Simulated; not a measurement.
# ClLuO4Bi2, r2SCAN: a self-consistent calculation at fixed positions

Program: an electronic-structure code (development build), plane waves with its own PAW datasets. The cell is strained, with displaced atoms. It was generated, and needn't be a real material.

## Input

Lengths are in Å, energies in eV and positions fractional. Keys for the starting density, mixing and convergence are left out.

```yaml
crystal:
  lattice:
    - [3.886758, 0.006839, 0.002801]
    - [0.006839, 3.913177, 0.000862]
    - [0.006487, 0.001997, 9.027615]
  atoms:
    - { symbol: Cl, position: [0.005289, 0.937079, 0.487842] }
    - { symbol: Lu, position: [0.016239, 0.997164, 0.013488] }
    - { symbol: O, position: [0.497036, 0.015202, 0.852453] }
    - { symbol: O, position: [0.091398, 0.516866, 0.862156] }
    - { symbol: O, position: [0.576587, 0.974712, 0.146659] }
    - { symbol: O, position: [0.992866, 0.502367, 0.14292] }
    - { symbol: Bi, position: [0.536701, 0.540266, 0.732287] }
    - { symbol: Bi, position: [0.473257, 0.47113, 0.284908] }
kpoints:
  mp_grid: { grid: [5, 5, 2], shift: [0.0, 0.5, 0.5] }
magnetization:
  spin_polarized: false
scf:
  occupations: { method: fermi_dirac, width: 0.0101 }
  lower_state_search: "off"
hamiltonian:
  pseudopotentials: { kind: paw }
  xc: r2scan
basis:
  ecutwfc: 500
```

## Result

- Free energy: -42929.6622 eV per cell, -5366.2078 eV per atom (its zero depends on the PAW datasets)
- Energy extrapolated to zero smearing: -42929.6622 eV per cell
- Valence electrons: 86
- k-points at the start of the run: 25
- Spin: not polarised

Electrons near each atom are the smooth valence density's integral over a sphere (radii in Å: Cl 1.28, Lu 1.40, O 0.95, Bi 1.40). The spheres may overlap, only waves up to 11 Å⁻¹ are summed, and the values aren't ionic charges.

| Atom | Electrons |
|---|---|
| Cl 1 | 6.20 |
| Lu 2 | 22.99 |
| O 3 | 5.71 |
| O 4 | 5.72 |
| O 5 | 5.71 |
| O 6 | 5.71 |
| Bi 7 | 12.75 |
| Bi 8 | 12.56 |

Long-wave Fourier components of the smooth valence density, as its integral over the cell times exp(-iG·r), in electrons:

| h k l | d, Å | Re | Im |
|---|---|---|---|
| 0 0 1 | 9.028 | 27.1 | -2.32 |
| 0 0 2 | 4.514 | 0.22 | -0.45 |
| 0 1 0 | 3.913 | 4.76 | 3.80 |
| 1 0 0 | 3.887 | 4.78 | -1.79 |
| 0 1 1 | 3.591 | 14.4 | -2.44 |
| 0 1 -1 | 3.590 | 20.5 | 1.11 |
| 1 0 1 | 3.572 | 17.9 | -5.16 |
| 1 0 -1 | 3.568 | 17.1 | 1.15 |
| 0 0 3 | 3.009 | 4.18 | -6.07 |
| 0 1 2 | 2.957 | 34.9 | -3.08 |
| 0 1 -2 | 2.956 | 31.8 | 4.78 |
| 1 0 2 | 2.947 | 40.4 | -7.63 |
| 1 0 -2 | 2.943 | 29.5 | 2.34 |
| 1 1 0 | 2.763 | 16.3 | 3.12 |

This state isn't known to be the ground state.
